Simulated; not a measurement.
# S4Lu4YPIr, r2SCAN: a self-consistent calculation at fixed positions

Program: an electronic-structure code (development build), plane waves with its own PAW datasets. The cell is a stack of two films. It was generated, and needn't be a real material.

## Input

Lengths are in Å, energies in eV and positions fractional. Keys for the starting density, mixing and convergence are left out.

```yaml
crystal:
  lattice:
    - [4.126431, -0.020282, 0.003788]
    - [2.08078, -3.588629, 0.01034]
    - [0.014418, -0.037116, 15.704987]
  atoms:
    - { symbol: S, position: [0.998555, 0.113573, 0.042433] }
    - { symbol: S, position: [0.409623, 0.511586, 0.214936] }
    - { symbol: S, position: [0.727758, 0.843307, 0.378769] }
    - { symbol: S, position: [0.006568, 0.126569, 0.577159] }
    - { symbol: Lu, position: [0.610977, 0.928569, 0.122675] }
    - { symbol: Lu, position: [0.054821, 0.198723, 0.340671] }
    - { symbol: Lu, position: [0.300082, 0.527141, 0.504835] }
    - { symbol: Lu, position: [0.725085, 0.785387, 0.664291] }
    - { symbol: "Y", position: [0.798557, 0.74686, 0.921329] }
    - { symbol: P, position: [0.11307, 0.12229, 0.79927] }
    - { symbol: Ir, position: [0.509512, 0.404594, 0.853771] }
kpoints:
  mp_grid: { grid: [5, 5, 2], shift: [0.0, 0.5, 0.5] }
magnetization:
  spin_polarized: false
scf:
  occupations: { method: fermi_dirac, width: 0.0459 }
  lower_state_search: "off"
hamiltonian:
  pseudopotentials: { kind: paw }
  xc: r2scan
basis:
  ecutwfc: 500
```

## Result

- Free energy: -79180.0094 eV per cell, -7198.1827 eV per atom (its zero depends on the PAW datasets)
- Energy extrapolated to zero smearing: -79179.9891 eV per cell
- Valence electrons: 157
- k-points at the start of the run: 25
- Spin: not polarised

Electrons near each atom are the smooth valence density's integral over a sphere (radii in Å: S 1.32, Lu 1.40, Y 1.40, P 1.39, Ir 1.40). The spheres may overlap, only waves up to 11 Å⁻¹ are summed, and the values aren't ionic charges.

| Atom | Electrons |
|---|---|
| S 1 | 5.53 |
| S 2 | 5.43 |
| S 3 | 5.67 |
| S 4 | 5.60 |
| Lu 5 | 22.97 |
| Lu 6 | 23.11 |
| Lu 7 | 23.03 |
| Lu 8 | 22.79 |
| Y 9 | 9.26 |
| P 10 | 4.69 |
| Ir 11 | 16.33 |

Long-wave Fourier components of the smooth valence density, as its integral over the cell times exp(-iG·r), in electrons:

| h k l | d, Å | Re | Im |
|---|---|---|---|
| 0 0 1 | 15.705 | -14.3 | -1.55 |
| 0 0 2 | 7.852 | 3.84 | -2.31 |
| 0 0 3 | 5.235 | -5.67 | -2.94 |
| 0 0 4 | 3.926 | -37.2 | -8.17 |
| 1 1 0 | 3.590 | -19.4 | 7.47 |
| 0 1 0 | 3.578 | 3.89 | 8.22 |
| 1 0 0 | 3.560 | -9.85 | 12.8 |
| 1 1 1 | 3.503 | -21.8 | 1.99 |
| 1 1 -1 | 3.497 | 6.62 | -1.99 |
| 0 1 1 | 3.493 | -0.35 | -15.5 |
| 0 1 -1 | 3.485 | 36.5 | 19.1 |
| 1 0 -1 | 3.472 | -3.83 | 33.0 |
| 1 0 1 | 3.471 | -30.6 | 12.5 |
| 1 1 2 | 3.270 | 25.2 | 49.9 |

This state isn't known to be the ground state.
